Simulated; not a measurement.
# Ga8Na2Au2, a composed functional: a self-consistent calculation at fixed positions

Program: an electronic-structure code (development build), plane waves with its own PAW datasets. The cell is a known structure type with other elements put in, at an estimated volume. It was generated, and needn't be a real material.

## Input

Lengths are in Å, energies in eV and positions fractional. Keys for the starting density, mixing and convergence are left out.

```yaml
crystal:
  lattice:
    - [0.0, 6.298926, 0.0]
    - [6.298926, 0.0, 0.0]
    - [3.149463, 3.149463, -5.983454]
  atoms:
    - { symbol: Ga, position: [0.785, 0.285, 0.764] }
    - { symbol: Ga, position: [0.285, 0.451, 0.764] }
    - { symbol: Ga, position: [0.451, 0.951, 0.764] }
    - { symbol: Ga, position: [0.951, 0.785, 0.764] }
    - { symbol: Ga, position: [0.715, 0.549, 0.236] }
    - { symbol: Ga, position: [0.215, 0.715, 0.236] }
    - { symbol: Ga, position: [0.049, 0.215, 0.236] }
    - { symbol: Ga, position: [0.549, 0.049, 0.236] }
    - { symbol: Na, position: [0.25, 0.25, 0.5] }
    - { symbol: Na, position: [0.75, 0.75, 0.5] }
    - { symbol: Au, position: [0.5, 0.0, 0.0] }
    - { symbol: Au, position: [0.0, 0.5, 0.0] }
kpoints:
  mp_grid: { grid: [3, 3, 3], shift: [0.0, 0.0, 0.0] }
magnetization:
  spin_polarized: false
scf:
  occupations: { method: cold, width: 0.1316 }
  lower_state_search: "off"
hamiltonian:
  pseudopotentials: { kind: paw }
  xc: { exchange: b88, correlation: pbe }
basis:
  ecutwfc: 420
```

## Result

- Free energy: -59682.9078 eV per cell, -4973.5757 eV per atom (its zero depends on the PAW datasets)
- Energy extrapolated to zero smearing: -59682.9108 eV per cell
- Valence electrons: 160
- k-points at the start of the run: 6
- Spin: not polarised

Electrons near each atom are the smooth valence density's integral over a sphere (radii in Å: Ga 1.40, Na 1.40, Au 1.40). The spheres may overlap, only waves up to 11 Å⁻¹ are summed, and the values aren't ionic charges.

| Atom | Electrons |
|---|---|
| Ga 1 | 12.54 |
| Ga 2 | 12.54 |
| Ga 3 | 12.54 |
| Ga 4 | 12.54 |
| Ga 5 | 12.54 |
| Ga 6 | 12.54 |
| Ga 7 | 12.54 |
| Ga 8 | 12.54 |
| Na 9 | 8.48 |
| Na 10 | 8.48 |
| Au 11 | 19.28 |
| Au 12 | 19.28 |

Long-wave Fourier components of the smooth valence density, as its integral over the cell times exp(-iG·r), in electrons:

| h k l | d, Å | Re | Im |
|---|---|---|---|
| 0 0 1 | 5.984 | 25.1 | 0.00 |
| 1 1 1 | 4.454 | -36.2 | 0.00 |
| 1 -1 0 | 4.454 | -36.2 | 0.00 |
| 1 1 0 | 3.573 | -42.7 | 0.00 |
| 1 1 2 | 3.573 | -42.7 | 0.00 |
| 1 -1 1 | 3.573 | -42.7 | 0.00 |
| 1 -1 -1 | 3.573 | -42.7 | 0.00 |
| 0 2 1 | 3.150 | 0.34 | 0.00 |
| 2 0 1 | 3.150 | 0.34 | 0.00 |
| 0 0 2 | 2.992 | -34.4 | 0.00 |
| 0 2 0 | 2.787 | 6.19 | 0.00 |
| 0 2 2 | 2.787 | 6.19 | 0.00 |
| 2 0 0 | 2.787 | 6.19 | 0.00 |
| 2 0 2 | 2.787 | 6.19 | 0.00 |

This state isn't known to be the ground state.
